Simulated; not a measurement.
# Mn2Sb2S4Br2, r2SCAN: a self-consistent calculation at fixed positions

Program: an electronic-structure code (development build), plane waves with its own PAW datasets. The cell is strained, with displaced atoms. It was generated, and needn't be a real material.

## Input

Lengths are in Å, energies in eV and positions fractional. Keys for the starting density, mixing and convergence are left out.

```yaml
crystal:
  lattice:
    - [0.009907, 3.851411, -0.002845]
    - [6.233408, -1.909409, 0.040757]
    - [0.105231, 0.007509, -10.200315]
  atoms:
    - { symbol: Mn, position: [0.978142, 0.989841, 0.487672] }
    - { symbol: Sb, position: [0.288355, 0.608976, 0.85164] }
    - { symbol: Sb, position: [0.632625, 0.382172, 0.186384] }
    - { symbol: S, position: [0.937672, 0.881158, 0.737389] }
    - { symbol: S, position: [0.073277, 0.172385, 0.224953] }
    - { symbol: Br, position: [0.414505, 0.731801, 0.429906] }
    - { symbol: Br, position: [0.694287, 0.2552, 0.590481] }
    - { symbol: S, position: [0.311197, 0.697176, 0.060156] }
    - { symbol: S, position: [0.61915, 0.228323, 0.975395] }
    - { symbol: Mn, position: [0.922608, 0.968949, 0.980164] }
kpoints:
  mp_grid: { grid: [5, 3, 2], shift: [0.5, 0.5, 0.5] }
magnetization:
  spin_polarized: false
scf:
  occupations: { method: fermi_dirac }
  lower_state_search: "off"
hamiltonian:
  pseudopotentials: { kind: paw }
  xc: r2scan
basis:
  ecutwfc: 500
```

## Result

- Free energy: -30013.4232 eV per cell, -3001.3423 eV per atom (its zero depends on the PAW datasets)
- Energy extrapolated to zero smearing: -30013.2112 eV per cell
- Valence electrons: 98
- k-points at the start of the run: 15
- Spin: not polarised

Electrons near each atom are the smooth valence density's integral over a sphere (radii in Å: Mn 1.40, Sb 1.40, S 1.32, Br 1.40). The spheres may overlap, only waves up to 11 Å⁻¹ are summed, and the values aren't ionic charges.

| Atom | Electrons |
|---|---|
| Mn 1 | 14.01 |
| Sb 2 | 13.04 |
| Sb 3 | 13.26 |
| S 4 | 5.16 |
| S 5 | 5.52 |
| Br 6 | 6.10 |
| Br 7 | 6.05 |
| S 8 | 5.48 |
| S 9 | 5.42 |
| Mn 10 | 14.16 |

Long-wave Fourier components of the smooth valence density, as its integral over the cell times exp(-iG·r), in electrons:

| h k l | d, Å | Re | Im |
|---|---|---|---|
| 0 0 1 | 10.201 | 13.6 | -1.35 |
| 0 1 0 | 6.238 | 11.5 | 1.65 |
| 0 1 1 | 5.332 | -22.9 | 4.77 |
| 0 1 -1 | 5.313 | 4.32 | -1.99 |
| 0 0 2 | 5.100 | 17.8 | 3.48 |
| 0 1 2 | 3.956 | 9.35 | 8.76 |
| 0 1 -2 | 3.941 | 42.0 | 4.24 |
| 1 0 0 | 3.685 | 10.1 | 5.32 |
| 1 -1 0 | 3.675 | 13.6 | 6.21 |
| 1 0 1 | 3.469 | 2.59 | 4.05 |
| 1 0 -1 | 3.463 | -11.6 | -6.68 |
| 1 -1 1 | 3.458 | -13.6 | -0.82 |
| 1 -1 -1 | 3.457 | 6.97 | 5.46 |
| 0 0 3 | 3.400 | -15.4 | 6.68 |

This state isn't known to be the ground state.
